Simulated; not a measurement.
# Li4Al4Ag, a composed functional: a self-consistent calculation at fixed positions

Program: an electronic-structure code (development build), plane waves with its own PAW datasets. The system is an isolated atom, molecule or cluster in a periodic box.

## Input

Lengths are in Å, energies in eV and positions fractional. Keys for the starting density, mixing and convergence are left out.

```yaml
crystal:
  lattice:
    - [13.934847, 0.0, 0.0]
    - [0.0, 14.587697, 0.0]
    - [0.0, 0.0, 13.76609]
  atoms:
    - { symbol: Li, position: [0.49487712, 0.323747947, 0.439012468] }
    - { symbol: Li, position: [0.502115505, 0.612516498, 0.343070335] }
    - { symbol: Li, position: [0.338915615, 0.533619698, 0.614084202] }
    - { symbol: Li, position: [0.661084385, 0.524726578, 0.602982523] }
    - { symbol: Al, position: [0.343882165, 0.47437693, 0.393480523] }
    - { symbol: Ag, position: [0.502147405, 0.502733127, 0.501395825] }
    - { symbol: Al, position: [0.657424767, 0.461535115, 0.388031869] }
    - { symbol: Al, position: [0.502759542, 0.385337096, 0.656929665] }
    - { symbol: Al, position: [0.509117421, 0.676252053, 0.558841351] }
kpoints:
  mp_grid: { grid: [1, 1, 1], shift: [0.0, 0.0, 0.0] }
magnetization:
  spin_polarized: false
scf:
  occupations: { method: methfessel_paxton, width: 0.0394 }
  lower_state_search: "off"
hamiltonian:
  pseudopotentials: { kind: paw }
  xc: { exchange: r2scan, correlation: pbe }
total_charge: 1
basis:
  ecutwfc: 500
```

## Result

- Free energy: -10572.0352 eV per cell, -1174.6706 eV per atom (its zero depends on the PAW datasets)
- Energy extrapolated to zero smearing: -10572.0352 eV per cell
- Valence electrons: 42
- k-points at the start of the run: 1
- Spin: not polarised

Electrons near each atom are the smooth valence density's integral over a sphere (radii in Å: Li 1.40, Al 1.40, Ag 1.40). The spheres may overlap, only waves up to 11 Å⁻¹ are summed, and the values aren't ionic charges.

| Atom | Electrons |
|---|---|
| Li 1 | 2.33 |
| Li 2 | 2.35 |
| Li 3 | 2.30 |
| Li 4 | 2.37 |
| Al 5 | 1.64 |
| Ag 6 | 18.19 |
| Al 7 | 1.63 |
| Al 8 | 1.62 |
| Al 9 | 1.64 |

Long-wave Fourier components of the smooth valence density, as its integral over the cell times exp(-iG·r), in electrons:

| h k l | d, Å | Re | Im |
|---|---|---|---|
| 0 1 0 | 14.588 | -36.1 | 0.09 |
| 1 0 0 | 13.935 | -35.5 | 0.44 |
| 0 0 1 | 13.766 | -35.3 | 0.06 |
| 1 1 0 | 10.076 | 30.4 | -0.57 |
| 1 -1 0 | 10.076 | 30.2 | -0.10 |
| 0 1 1 | 10.012 | 30.6 | -0.22 |
| 0 1 -1 | 10.012 | 30.8 | -0.45 |
| 1 0 1 | 9.793 | 30.5 | -0.72 |
| 1 0 -1 | 9.793 | 30.4 | -0.11 |
| 1 1 1 | 8.131 | -26.8 | 0.76 |
| 1 1 -1 | 8.131 | -25.9 | 0.61 |
| 1 -1 1 | 8.131 | -26.0 | 0.10 |
| 1 -1 -1 | 8.131 | -26.7 | -0.13 |
| 0 2 0 | 7.294 | 24.6 | -0.27 |

This state isn't known to be the ground state.
